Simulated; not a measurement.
# ZnGa2Te4, PBE with spin-orbit coupling: a self-consistent calculation at fixed positions

Program: an electronic-structure code (development build), plane waves with its own PAW datasets. The cell is a crystal's, with a point defect. It was generated, and needn't be a real material.

## Input

Lengths are in Å, energies in eV and positions fractional. Keys for the starting density, mixing and convergence are left out.

```yaml
crystal:
  lattice:
    - [-0.054158, 5.841342, 0.00449]
    - [6.028476, -0.054158, 0.053457]
    - [2.935352, 2.88924, -5.888059]
  atoms:
    - { symbol: Zn, position: [0.042037, 0.982661, 0.006264] }
    - { symbol: Ga, position: [0.73925, 0.282797, 0.491669] }
    - { symbol: Ga, position: [0.555974, 0.510524, 0.97689] }
    - { symbol: Te, position: [0.433604, 0.431002, 0.720577] }
    - { symbol: Te, position: [0.606046, 0.136135, 0.261128] }
    - { symbol: Te, position: [0.860454, 0.906075, 0.708657] }
    - { symbol: Te, position: [0.141528, 0.586837, 0.269728] }
kpoints:
  mp_grid: { grid: [4, 4, 3], shift: [0.5, 0.0, 0.5] }
magnetization:
  noncollinear: true
  spin_orbit: true
scf:
  occupations: { method: gaussian, width: 0.0798 }
hamiltonian:
  pseudopotentials: { kind: paw_fr }
  xc: pbe
basis:
  ecutwfc: 420
```

## Result

- Free energy: -38816.8033 eV per cell, -5545.2576 eV per atom (its zero depends on the PAW datasets)
- Energy extrapolated to zero smearing: -38816.8033 eV per cell
- Valence electrons: 102
- k-points at the start of the run: 24
- Spin: spinor wavefunctions, with every site's spin moment under 0.01 μB

Electrons near each atom are the smooth valence density's integral over a sphere (radii in Å: Zn 1.40, Ga 1.40, Te 1.40). The spheres may overlap, only waves up to 11 Å⁻¹ are summed, and the values aren't ionic charges.

| Atom | Electrons |
|---|---|
| Zn 1 | 11.00 |
| Ga 2 | 12.51 |
| Ga 3 | 12.35 |
| Te 4 | 14.31 |
| Te 5 | 14.22 |
| Te 6 | 14.26 |
| Te 7 | 14.24 |

Long-wave Fourier components of the smooth valence density, as its integral over the cell times exp(-iG·r), in electrons:

| h k l | d, Å | Re | Im |
|---|---|---|---|
| 0 0 1 | 5.916 | 1.90 | 0.10 |
| 0 1 0 | 5.409 | -6.81 | -10.5 |
| 0 1 1 | 5.333 | -3.71 | 11.3 |
| 1 0 0 | 5.241 | -6.85 | 15.0 |
| 1 0 1 | 5.234 | -6.52 | -14.4 |
| 1 -1 0 | 4.233 | 9.39 | -4.42 |
| 1 1 1 | 4.157 | 10.8 | 0.30 |
| 1 -1 1 | 3.461 | 23.4 | 37.5 |
| 1 -1 -1 | 3.425 | 25.3 | -45.9 |
| 1 1 0 | 3.423 | 33.4 | 32.5 |
| 1 1 2 | 3.380 | 26.4 | -43.4 |
| 0 1 -1 | 3.327 | 5.71 | 10.5 |
| 0 1 2 | 3.274 | 2.70 | -11.6 |
| 1 0 -1 | 3.271 | 5.25 | -6.25 |

This state isn't known to be the ground state.
